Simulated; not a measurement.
# Tl2ZnSnSe4, r2SCAN: a self-consistent calculation at fixed positions

Program: an electronic-structure code (development build), plane waves with its own PAW datasets. The cell is a known structure type with other elements put in, at an estimated volume. It was generated, and needn't be a real material.

## Input

Lengths are in Å, energies in eV and positions fractional. Keys for the starting density, mixing and convergence are left out.

```yaml
crystal:
  lattice:
    - [-4.003711, 4.003711, 3.429695]
    - [4.003711, -4.003711, 3.429695]
    - [4.003711, 4.003711, -3.429695]
  atoms:
    - { symbol: Tl, position: [0.5, 0.0, 0.5] }
    - { symbol: Tl, position: [0.0, 0.5, 0.5] }
    - { symbol: Zn, position: [0.5, 0.5, 0.0] }
    - { symbol: Sn, position: [0.0, 0.0, 0.0] }
    - { symbol: Se, position: [0.42166, 0.42166, 0.36418] }
    - { symbol: Se, position: [0.57834, 0.94252, 0.0] }
    - { symbol: Se, position: [0.05748, 0.05748, 0.63582] }
    - { symbol: Se, position: [0.94252, 0.57834, 0.0] }
kpoints:
  mp_grid: { grid: [4, 4, 3], shift: [0.0, 0.0, 0.0] }
magnetization:
  spin_polarized: false
scf:
  occupations: { method: fermi_dirac }
  lower_state_search: "off"
hamiltonian:
  pseudopotentials: { kind: paw }
  xc: r2scan
basis:
  ecutwfc: 500
```

## Result

- Free energy: -54197.9729 eV per cell, -6774.7466 eV per atom (its zero depends on the PAW datasets)
- Energy extrapolated to zero smearing: -54197.9720 eV per cell
- Valence electrons: 116
- k-points at the start of the run: 17
- Spin: not polarised

Electrons near each atom are the smooth valence density's integral over a sphere (radii in Å: Tl 1.40, Zn 1.40, Sn 1.40, Se 1.40). The spheres may overlap, only waves up to 11 Å⁻¹ are summed, and the values aren't ionic charges.

| Atom | Electrons |
|---|---|
| Tl 1 | 11.15 |
| Tl 2 | 11.15 |
| Zn 3 | 10.84 |
| Sn 4 | 12.11 |
| Se 5 | 14.93 |
| Se 6 | 14.93 |
| Se 7 | 14.93 |
| Se 8 | 14.93 |

Long-wave Fourier components of the smooth valence density, as its integral over the cell times exp(-iG·r), in electrons:

| h k l | d, Å | Re | Im |
|---|---|---|---|
| 0 0 1 | 5.662 | 10.7 | 0.00 |
| 1 -1 0 | 5.662 | 10.7 | 0.00 |
| 0 1 0 | 5.209 | 2.32 | 0.00 |
| 0 1 -1 | 5.209 | 2.32 | 0.00 |
| 1 0 0 | 5.209 | 2.32 | 0.00 |
| 1 0 -1 | 5.209 | 2.32 | 0.00 |
| 1 -1 1 | 4.004 | 3.75 | 0.00 |
| 1 -1 -1 | 4.004 | 3.75 | 0.00 |
| 1 1 -1 | 3.430 | -13.4 | 0.00 |
| 0 1 1 | 3.175 | -0.98 | 31.0 |
| 0 1 -2 | 3.175 | -0.98 | 31.0 |
| 1 0 1 | 3.175 | -0.98 | 31.0 |
| 1 0 -2 | 3.175 | -0.98 | 31.0 |
| 1 -2 0 | 3.175 | -0.98 | 31.0 |

This state isn't known to be the ground state.
